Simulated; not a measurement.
# Pd5Dy, PBE +U: a self-consistent calculation at fixed positions

Program: an electronic-structure code (development build), plane waves with its own PAW datasets. The cell is a known structure type with other elements put in, at an estimated volume. It was generated, and needn't be a real material.

## Input

Lengths are in Å, energies in eV and positions fractional. Keys for the starting density, mixing and convergence are left out.

```yaml
crystal:
  lattice:
    - [0.0, 3.656781, 3.656781]
    - [3.656781, 0.0, 3.656781]
    - [3.656781, 3.656781, 0.0]
  atoms:
    - { symbol: Pd, position: [0.625, 0.625, 0.625] }
    - { symbol: Pd, position: [0.125, 0.625, 0.625] }
    - { symbol: Pd, position: [0.625, 0.625, 0.125] }
    - { symbol: Pd, position: [0.625, 0.125, 0.625] }
    - { symbol: Dy, position: [0.0, 0.0, 0.0] }
    - { symbol: Pd, position: [0.25, 0.25, 0.25] }
kpoints:
  mp_grid: { grid: [4, 4, 4], shift: [0.0, 0.0, 0.0] }
magnetization:
  spin_polarized: false
scf:
  occupations: { method: fermi_dirac }
hamiltonian:
  pseudopotentials: { kind: paw }
  xc: pbe
  hubbard:
    projectors: all-electron-ortho-atomic
    sites:
      - { species: Dy, l: f, u_eff: 4.87 }
      - { species: Pd, l: d, u_eff: 1.81 }
basis:
  ecutwfc: 420
```

## Result

- Free energy: -45463.7029 eV per cell, -7577.2838 eV per atom (its zero depends on the PAW datasets)
- Energy extrapolated to zero smearing: -45463.5985 eV per cell
- Valence electrons: 110
- k-points at the start of the run: 36 (the crystal's symmetry wasn't imposed)
- Spin: not polarised

Electrons near each atom are the smooth valence density's integral over a sphere (radii in Å: Pd 1.40, Dy 1.40). The spheres may overlap, only waves up to 11 Å⁻¹ are summed, and the values aren't ionic charges.

| Atom | Electrons |
|---|---|
| Pd 1 | 17.58 |
| Pd 2 | 17.58 |
| Pd 3 | 17.58 |
| Pd 4 | 17.58 |
| Dy 5 | 17.93 |
| Pd 6 | 17.20 |

Eigenvalues of the Hubbard occupation matrices (for one spin):

- Pd 1 4d: 0.92 0.92 0.95 0.96 0.96
- Pd 2 4d: 0.92 0.92 0.95 0.96 0.96
- Pd 3 4d: 0.92 0.92 0.95 0.96 0.96
- Pd 4 4d: 0.92 0.92 0.95 0.96 0.96
- Dy 5 4f: 0.01 0.01 0.85 0.99 1.00 1.00 1.00
- Pd 6 4d: 0.94 0.94 0.96 0.96 0.96

Long-wave Fourier components of the smooth valence density, as its integral over the cell times exp(-iG·r), in electrons:

| h k l | d, Å | Re | Im |
|---|---|---|---|
| 0 0 1 | 4.223 | -4.85 | 5.90 |
| 0 1 0 | 4.223 | -4.85 | 5.90 |
| 1 0 0 | 4.223 | -4.85 | 5.89 |
| 1 1 1 | 4.223 | -4.84 | -5.90 |
| 0 1 1 | 3.657 | 0.96 | 0.00 |
| 1 0 1 | 3.657 | 0.96 | 0.00 |
| 1 1 0 | 3.657 | 0.96 | 0.00 |
| 1 2 1 | 2.586 | 21.5 | 0.00 |
| 2 1 1 | 2.586 | 21.5 | 0.00 |
| 0 1 -1 | 2.586 | 21.5 | 0.00 |
| 1 0 -1 | 2.586 | 21.5 | 0.00 |
| 1 1 2 | 2.586 | 21.5 | 0.00 |
| 1 -1 0 | 2.586 | 21.5 | 0.00 |
| 0 1 2 | 2.205 | 21.8 | 20.6 |

This state isn't known to be the ground state.
